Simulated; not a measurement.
# Pd3Be3Y3, a composed functional: a self-consistent calculation at fixed positions

Program: an electronic-structure code (development build), plane waves with its own PAW datasets. The cell is a known structure type with other elements put in, at an estimated volume. It was generated, and needn't be a real material.

## Input

Lengths are in Å, energies in eV and positions fractional. Keys for the starting density, mixing and convergence are left out.

```yaml
crystal:
  lattice:
    - [3.429555, 5.940159, 0.0]
    - [-3.429555, 5.940159, 0.0]
    - [0.0, 0.0, 3.320666]
  atoms:
    - { symbol: Pd, position: [0.0, 0.0, 0.5] }
    - { symbol: Be, position: [0.245, 0.755, 0.0] }
    - { symbol: Be, position: [0.755, 0.0, 0.0] }
    - { symbol: Be, position: [0.0, 0.245, 0.0] }
    - { symbol: Pd, position: [0.3333, 0.3334, 0.0] }
    - { symbol: Pd, position: [0.6667, 0.6666, 0.0] }
    - { symbol: "Y", position: [0.585, 0.415, 0.5] }
    - { symbol: "Y", position: [0.415, 0.0, 0.5] }
    - { symbol: "Y", position: [0.0, 0.585, 0.5] }
kpoints:
  mp_grid: { grid: [3, 3, 5], shift: [0.0, 0.0, 0.0] }
magnetization:
  spin_polarized: false
scf:
  occupations: { method: fermi_dirac }
  lower_state_search: "off"
hamiltonian:
  pseudopotentials: { kind: paw }
  xc:
    exchange: { pbe: { weight: 1.0, kappa: 1.097, mu: 0.2269 } }
    correlation: pbe
basis:
  ecutwfc: 420
```

## Result

- Free energy: -32801.4023 eV per cell, -3644.6003 eV per atom (its zero depends on the PAW datasets)
- Energy extrapolated to zero smearing: -32801.3019 eV per cell
- Valence electrons: 93
- k-points at the start of the run: 12
- Spin: not polarised

Electrons near each atom are the smooth valence density's integral over a sphere (radii in Å: Pd 1.40, Be 1.31, Y 1.40). The spheres may overlap, only waves up to 11 Å⁻¹ are summed, and the values aren't ionic charges.

| Atom | Electrons |
|---|---|
| Pd 1 | 17.60 |
| Be 2 | 1.97 |
| Be 3 | 1.97 |
| Be 4 | 1.97 |
| Pd 5 | 17.77 |
| Pd 6 | 17.77 |
| Y 7 | 9.29 |
| Y 8 | 9.29 |
| Y 9 | 9.29 |

Long-wave Fourier components of the smooth valence density, as its integral over the cell times exp(-iG·r), in electrons:

| h k l | d, Å | Re | Im |
|---|---|---|---|
| 0 1 0 | 5.940 | -4.79 | 0.00 |
| 1 1 0 | 5.940 | -4.77 | 0.00 |
| 1 0 0 | 5.940 | -4.77 | 0.00 |
| 1 2 0 | 3.430 | 30.1 | -9.98 |
| 1 -1 0 | 3.430 | 30.1 | -9.98 |
| 2 1 0 | 3.430 | 30.1 | 9.98 |
| 0 0 1 | 3.321 | -2.89 | 0.00 |
| 0 2 0 | 2.970 | 9.73 | 0.00 |
| 2 2 0 | 2.970 | 9.70 | 0.00 |
| 2 0 0 | 2.970 | 9.70 | 0.00 |
| 0 1 1 | 2.898 | -18.5 | 0.00 |
| 0 1 -1 | 2.898 | -18.5 | 0.00 |
| 1 0 1 | 2.898 | -18.5 | 0.00 |
| 1 0 -1 | 2.898 | -18.5 | 0.00 |

This state isn't known to be the ground state.
